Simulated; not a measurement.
# Ir4Ge4Ce2, r2SCAN: a self-consistent calculation at fixed positions

Program: an electronic-structure code (development build), plane waves with its own PAW datasets. The cell is a crystal's, with a point defect. It was generated, and needn't be a real material.

## Input

Lengths are in Å, energies in eV and positions fractional. Keys for the starting density, mixing and convergence are left out.

```yaml
crystal:
  lattice:
    - [4.378663, -0.301265, -0.038076]
    - [-0.301265, 4.331141, -0.042443]
    - [-0.09061, -0.101003, 9.893279]
  atoms:
    - { symbol: Ir, position: [0.986469, 0.976907, 0.997791] }
    - { symbol: Ge, position: [0.577986, 0.476563, 0.007954] }
    - { symbol: Ge, position: [0.005325, 0.498551, 0.852391] }
    - { symbol: Ir, position: [0.523749, 0.015936, 0.12898] }
    - { symbol: Ce, position: [0.013986, 0.507805, 0.26669] }
    - { symbol: Ce, position: [0.448408, 0.041072, 0.75699] }
    - { symbol: Ge, position: [0.996958, 0.022076, 0.517668] }
    - { symbol: Ge, position: [0.554712, 0.507489, 0.492246] }
    - { symbol: Ir, position: [0.029296, 0.465329, 0.628328] }
    - { symbol: Ir, position: [0.478422, 0.00084, 0.373393] }
kpoints:
  mp_grid: { grid: [4, 4, 2], shift: [0.5, 0.0, 0.5] }
magnetization:
  spin_polarized: false
scf:
  occupations: { method: fermi_dirac }
  lower_state_search: standard
hamiltonian:
  pseudopotentials: { kind: paw }
  xc: r2scan
basis:
  ecutwfc: 500
```

## Result

- Free energy: -78190.1011 eV per cell, -7819.0101 eV per atom (its zero depends on the PAW datasets)
- Energy extrapolated to zero smearing: -78189.9181 eV per cell
- Valence electrons: 148
- k-points at the start of the run: 16
- Spin: not polarised

Electrons near each atom are the smooth valence density's integral over a sphere (radii in Å: Ir 1.40, Ge 1.40, Ce 1.40). The spheres may overlap, only waves up to 11 Å⁻¹ are summed, and the values aren't ionic charges.

| Atom | Electrons |
|---|---|
| Ir 1 | 16.14 |
| Ge 2 | 13.29 |
| Ge 3 | 13.52 |
| Ir 4 | 16.29 |
| Ce 5 | 9.29 |
| Ce 6 | 9.34 |
| Ge 7 | 13.51 |
| Ge 8 | 13.32 |
| Ir 9 | 16.52 |
| Ir 10 | 16.28 |

Long-wave Fourier components of the smooth valence density, as the integral over the cell of the density times exp(-iG·r), in electrons:

| h k l | d, Å | Re | Im |
|---|---|---|---|
| 0 0 1 | 9.890 | -1.15 | -0.38 |
| 0 0 2 | 4.945 | 28.3 | -2.19 |
| 1 0 0 | 4.347 | 2.43 | 4.96 |
| 0 1 0 | 4.300 | 3.01 | -6.68 |
| 1 0 -1 | 4.009 | -4.70 | -18.9 |
| 0 1 -1 | 3.975 | 0.85 | 22.1 |
| 1 0 1 | 3.950 | 3.44 | 31.0 |
| 0 1 1 | 3.912 | 7.18 | -17.9 |
| 1 0 -2 | 3.297 | -2.30 | 13.9 |
| 0 0 3 | 3.297 | 0.59 | -3.17 |
| 1 -1 0 | 3.292 | -12.6 | -7.19 |
| 0 1 -2 | 3.280 | 6.87 | 2.09 |
| 1 0 2 | 3.233 | 1.31 | 9.12 |
| 0 1 2 | 3.210 | -0.81 | -1.14 |

This state isn't known to be the ground state. Spin polarisation was switched off, and a magnetic state may lie much lower.
